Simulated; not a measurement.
# Nb3O12K4, PBE +U: a self-consistent calculation at fixed positions

Program: an electronic-structure code (development build), plane waves with its own PAW datasets. The cell is a crystal's, with a point defect. It was generated, and needn't be a real material.

## Input

Lengths are in Å, energies in eV and positions fractional. Keys for the starting density, mixing and convergence are left out.

```yaml
crystal:
  lattice:
    - [3.99236301, 3.99236301, 0.0]
    - [-3.99236301, 3.99236301, 0.0]
    - [0.0, 0.0, 7.98472601]
  atoms:
    - { symbol: Nb, position: [0.0, 0.0, 0.509905186] }
    - { symbol: Nb, position: [0.490094814, 0.509905186, 0.0] }
    - { symbol: Nb, position: [0.5, 0.5, 0.5] }
    - { symbol: O, position: [0.25, 0.75, 0.0] }
    - { symbol: O, position: [0.25, 0.75, 0.5] }
    - { symbol: O, position: [0.75, 0.25, 0.0], spin: 1.0 }
    - { symbol: O, position: [0.75, 0.25, 0.5] }
    - { symbol: O, position: [0.25, 0.25, 0.0] }
    - { symbol: O, position: [0.25, 0.25, 0.5] }
    - { symbol: O, position: [0.75, 0.75, 0.0] }
    - { symbol: O, position: [0.75, 0.75, 0.5] }
    - { symbol: O, position: [0.0, 0.0, 0.25], spin: 1.0 }
    - { symbol: O, position: [0.0, 0.0, 0.75] }
    - { symbol: O, position: [0.5, 0.5, 0.25] }
    - { symbol: O, position: [0.5, 0.5, 0.75] }
    - { symbol: K, position: [0.5, 0.0, 0.25] }
    - { symbol: K, position: [0.5, 0.0, 0.75] }
    - { symbol: K, position: [0.0, 0.5, 0.25] }
    - { symbol: K, position: [0.0, 0.5, 0.75] }
kpoints:
  mp_grid: { grid: [3, 3, 3], shift: [0.0, 0.0, 0.5] }
magnetization:
  spin_polarized: true
scf:
  occupations: { method: fermi_dirac }
hamiltonian:
  pseudopotentials: { kind: paw }
  xc: pbe
  hubbard:
    projectors: all-electron-ortho-atomic
    sites: [{ species: O, l: p, u_eff: 7.66 }]
basis:
  ecutwfc: 420
total_charge: -3
```

## Result

- Free energy: -26565.0597 eV per cell, -1398.1610 eV per atom (its zero depends on the PAW datasets)
- Energy extrapolated to zero smearing: -26565.0036 eV per cell
- Valence electrons: 150
- k-points at the start of the run: 10
- Spin: collinear
- Total spin moment of the cell: about 2.3 μB

Electrons near each atom are the smooth valence density's integral over a sphere (radii in Å: Nb 1.40, O 0.95, K 1.40). The spheres may overlap, only waves up to 11 Å⁻¹ are summed, and the values aren't ionic charges. The spin moments are the program's own, from other spheres that don't overlap.

| Atom | Electrons | Spin moment, μB |
|---|---|---|
| Nb 1 | 12.04 | -0.11 |
| Nb 2 | 12.10 | -0.20 |
| Nb 3 | 11.95 | -0.13 |
| O 4 | 5.77 | -0.06 |
| O 5 | 5.90 | 0.01 |
| O 6 | 5.56 | 0.69 |
| O 7 | 5.90 | 0.02 |
| O 8 | 5.56 | 0.71 |
| O 9 | 5.91 | 0.00 |
| O 10 | 5.56 | 0.71 |
| O 11 | 5.91 | 0.00 |
| O 12 | 5.55 | 0.71 |
| O 13 | 5.75 | -0.04 |
| O 14 | 5.91 | -0.01 |
| O 15 | 5.91 | 0.00 |
| K 16 | 7.94 | 0.00 |
| K 17 | 7.95 | 0.00 |
| K 18 | 7.94 | 0.00 |
| K 19 | 7.95 | 0.00 |

Long-wave Fourier components of the smooth valence density, as its integral over the cell times exp(-iG·r), in electrons:

| h k l | d, Å | Re | Im |
|---|---|---|---|
| 0 0 1 | 7.985 | -11.4 | 0.85 |
| 0 1 0 | 5.646 | -10.0 | 0.79 |
| 1 0 0 | 5.646 | -10.0 | -0.79 |
| 0 1 1 | 4.610 | -9.10 | 1.51 |
| 0 1 -1 | 4.610 | -9.10 | 0.00 |
| 1 0 1 | 4.610 | -9.10 | 0.00 |
| 1 0 -1 | 4.610 | -9.10 | -1.51 |
| 1 1 0 | 3.992 | 21.8 | 0.00 |
| 1 -1 0 | 3.992 | 21.3 | 1.02 |
| 0 0 2 | 3.992 | 21.1 | -1.07 |
| 1 1 1 | 3.571 | -7.19 | 0.69 |
| 1 1 -1 | 3.571 | -7.19 | -0.69 |
| 1 -1 1 | 3.571 | -7.68 | 1.49 |
| 1 -1 -1 | 3.571 | -7.70 | 0.39 |

This state isn't known to be the ground state.
